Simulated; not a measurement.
# CdSnNa2S4, PBE: a self-consistent calculation at fixed positions

Program: an electronic-structure code (development build), plane waves with its own PAW datasets. The cell matches entry 7011307 of the Crystallography Open Database, at 1.050 times its volume per atom.

## Input

Lengths are in Å, energies in eV and positions fractional. Keys for the starting density, mixing and convergence are left out.

```yaml
crystal:
  lattice:
    - [4.71704389, 4.78768266, 0.0]
    - [4.71704389, -4.78768266, 0.0]
    - [4.72426023, 0.0, -4.75238361]
  atoms:
    - { symbol: Cd, position: [0.0054, 0.9946, 0.5] }
    - { symbol: Sn, position: [0.25505, 0.74495, 0.0] }
    - { symbol: Na, position: [0.7966, 0.2034, 0.0] }
    - { symbol: Na, position: [0.5373, 0.4627, 0.5] }
    - { symbol: S, position: [0.6156, 0.8502, 0.9741] }
    - { symbol: S, position: [0.1498, 0.3844, 0.0259] }
    - { symbol: S, position: [0.3335, 0.0803, 0.5618] }
    - { symbol: S, position: [0.9197, 0.6665, 0.4382] }
kpoints:
  mp_grid: { grid: [4, 4, 4], shift: [0.5, 0.5, 0.5] }
magnetization:
  spin_polarized: false
scf:
  occupations: { method: fermi_dirac }
  lower_state_search: "off"
hamiltonian:
  pseudopotentials: { kind: paw }
  xc: pbe
basis:
  ecutwfc: 420
```

## Result

- Free energy: -20866.0104 eV per cell, -2608.2513 eV per atom (its zero depends on the PAW datasets)
- Energy extrapolated to zero smearing: -20866.0104 eV per cell
- Valence electrons: 76
- k-points at the start of the run: 20
- Spin: not polarised

Electrons near each atom are the smooth valence density's integral over a sphere (radii in Å: Cd 1.40, Sn 1.40, Na 1.40, S 1.32). The spheres may overlap, only waves up to 11 Å⁻¹ are summed, and the values aren't ionic charges.

| Atom | Electrons |
|---|---|
| Cd 1 | 18.74 |
| Sn 2 | 12.35 |
| Na 3 | 8.19 |
| Na 4 | 8.30 |
| S 5 | 5.34 |
| S 6 | 5.34 |
| S 7 | 5.34 |
| S 8 | 5.34 |

Long-wave Fourier components of the smooth valence density, as its integral over the cell times exp(-iG·r), in electrons:

| h k l | d, Å | Re | Im |
|---|---|---|---|
| 0 1 1 | 5.490 | -8.85 | 7.60 |
| 1 0 1 | 5.490 | -8.85 | -7.60 |
| 0 1 0 | 5.484 | 12.6 | 5.10 |
| 1 0 0 | 5.484 | 12.6 | -5.10 |
| 1 -1 0 | 4.788 | 7.03 | 0.28 |
| 0 0 1 | 4.752 | -5.47 | 0.00 |
| 1 1 1 | 4.717 | -5.51 | 0.00 |
| 1 -1 1 | 3.373 | -34.4 | 20.7 |
| 1 -1 -1 | 3.373 | -34.4 | 20.7 |
| 0 2 1 | 3.360 | -35.8 | 3.67 |
| 2 0 1 | 3.360 | -35.8 | -3.67 |
| 1 1 2 | 3.350 | 25.4 | 0.00 |
| 1 1 0 | 3.345 | 25.4 | 0.00 |
| 1 -2 -1 | 2.882 | -11.9 | -0.87 |

This state isn't known to be the ground state.
